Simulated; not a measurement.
# RuSr2H6, PBE: a self-consistent calculation at fixed positions

Program: an electronic-structure code (development build), plane waves with its own PAW datasets. The cell is strained, with displaced atoms. It was generated, and needn't be a real material.

## Input

Lengths are in Å, energies in eV and positions fractional. Keys for the starting density, mixing and convergence are left out.

```yaml
crystal:
  lattice:
    - [0.003308, 3.734587, 3.689635]
    - [3.712489, 0.016002, 3.676941]
    - [3.714135, 3.72354, 0.014355]
  atoms:
    - { symbol: Ru, position: [0.997581, 0.043111, 0.980513] }
    - { symbol: Sr, position: [0.237989, 0.245755, 0.265792] }
    - { symbol: Sr, position: [0.773779, 0.729451, 0.741201] }
    - { symbol: H, position: [0.788459, 0.208643, 0.216897] }
    - { symbol: H, position: [0.232804, 0.768096, 0.232191] }
    - { symbol: H, position: [0.212664, 0.762062, 0.795373] }
    - { symbol: H, position: [0.754417, 0.24739, 0.770983] }
    - { symbol: H, position: [0.193046, 0.231153, 0.800232] }
    - { symbol: H, position: [0.76462, 0.804026, 0.225991] }
kpoints:
  mp_grid: { grid: [4, 4, 4], shift: [0.5, 0.5, 0.5] }
magnetization:
  spin_polarized: false
scf:
  occupations: { method: fermi_dirac }
  lower_state_search: "off"
hamiltonian:
  pseudopotentials: { kind: paw }
  xc: pbe
basis:
  ecutwfc: 420
```

## Result

- Free energy: -13066.0599 eV per cell, -1451.7844 eV per atom (its zero depends on the PAW datasets)
- Energy extrapolated to zero smearing: -13066.0599 eV per cell
- Valence electrons: 42
- k-points at the start of the run: 32
- Spin: not polarised

Electrons near each atom are the smooth valence density's integral over a sphere (radii in Å: Ru 1.40, Sr 1.40, H 0.66). The spheres may overlap, only waves up to 11 Å⁻¹ are summed, and the values aren't ionic charges.

| Atom | Electrons |
|---|---|
| Ru 1 | 16.09 |
| Sr 2 | 8.10 |
| Sr 3 | 8.12 |
| H 4 | 0.81 |
| H 5 | 0.67 |
| H 6 | 0.69 |
| H 7 | 0.71 |
| H 8 | 0.90 |
| H 9 | 0.70 |

Long-wave Fourier components of the smooth valence density, as its integral over the cell times exp(-iG·r), in electrons:

| h k l | d, Å | Re | Im |
|---|---|---|---|
| 1 1 1 | 4.289 | 13.5 | -1.66 |
| 1 0 0 | 4.284 | 14.8 | 0.19 |
| 0 0 1 | 4.266 | 12.4 | 1.52 |
| 0 1 0 | 4.264 | 12.1 | -3.41 |
| 1 0 1 | 3.721 | 1.47 | 2.28 |
| 0 1 1 | 3.712 | 1.60 | -2.88 |
| 1 1 0 | 3.676 | 1.31 | -3.35 |
| 1 1 2 | 2.630 | 15.0 | -0.29 |
| 1 -1 0 | 2.626 | 14.5 | 1.85 |
| 2 1 1 | 2.625 | 15.0 | -1.21 |
| 1 2 1 | 2.612 | 14.2 | -2.66 |
| 1 0 -1 | 2.611 | 14.9 | -1.23 |
| 0 1 -1 | 2.606 | 14.2 | -2.24 |
| 2 1 2 | 2.246 | 6.99 | 0.00 |

This state isn't known to be the ground state.
